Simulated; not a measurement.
# YbBi2Mg2, PBE: a self-consistent calculation at fixed positions

Program: an electronic-structure code (development build), plane waves with its own PAW datasets. The cell is strained, with displaced atoms. It was generated, and needn't be a real material.

## Input

Lengths are in Å, energies in eV and positions fractional. Keys for the starting density, mixing and convergence are left out.

```yaml
crystal:
  lattice:
    - [2.385941, 4.154389, -0.031069]
    - [-2.315174, 4.113531, -0.0699]
    - [0.062821, -0.094308, 7.480046]
  atoms:
    - { symbol: Yb, position: [0.016506, 0.976728, 0.010246] }
    - { symbol: Bi, position: [0.663208, 0.690378, 0.246935] }
    - { symbol: Bi, position: [0.355584, 0.310919, 0.745511] }
    - { symbol: Mg, position: [0.662233, 0.650565, 0.643905] }
    - { symbol: Mg, position: [0.349519, 0.282262, 0.344567] }
kpoints:
  mp_grid: { grid: [5, 5, 3], shift: [0.5, 0.0, 0.0] }
magnetization:
  spin_polarized: false
scf:
  occupations: { method: fermi_dirac }
  lower_state_search: "off"
hamiltonian:
  pseudopotentials: { kind: paw }
  xc: pbe
basis:
  ecutwfc: 420
```

## Result

- Free energy: -42437.6539 eV per cell, -8487.5308 eV per atom (its zero depends on the PAW datasets)
- Energy extrapolated to zero smearing: -42437.6220 eV per cell
- Valence electrons: 74
- k-points at the start of the run: 38
- Spin: not polarised

Electrons near each atom are the smooth valence density's integral over a sphere (radii in Å: Yb 1.40, Bi 1.40, Mg 1.40). The spheres may overlap, only waves up to 11 Å⁻¹ are summed, and the values aren't ionic charges.

| Atom | Electrons |
|---|---|
| Yb 1 | 22.00 |
| Bi 2 | 13.13 |
| Bi 3 | 13.07 |
| Mg 4 | 8.93 |
| Mg 5 | 9.01 |

Long-wave Fourier components of the smooth valence density, as its integral over the cell times exp(-iG·r), in electrons:

| h k l | d, Å | Re | Im |
|---|---|---|---|
| 0 0 1 | 7.478 | 11.1 | -1.81 |
| 1 1 0 | 4.133 | -1.03 | 0.07 |
| 1 0 0 | 4.117 | -1.79 | -0.94 |
| 0 1 0 | 4.055 | 4.89 | 1.48 |
| 0 0 2 | 3.739 | -5.98 | -3.65 |
| 1 1 -1 | 3.656 | 28.6 | -0.23 |
| 1 0 1 | 3.610 | 28.3 | -3.58 |
| 0 1 -1 | 3.606 | 14.7 | 6.88 |
| 1 0 -1 | 3.603 | 17.7 | -0.54 |
| 1 1 1 | 3.579 | 17.2 | 3.39 |
| 0 1 1 | 3.525 | 27.8 | -0.08 |
| 1 1 -2 | 2.808 | 36.7 | 3.20 |
| 0 1 -2 | 2.786 | 10.5 | 2.58 |
| 1 0 2 | 2.771 | 36.4 | -3.26 |

This state isn't known to be the ground state.
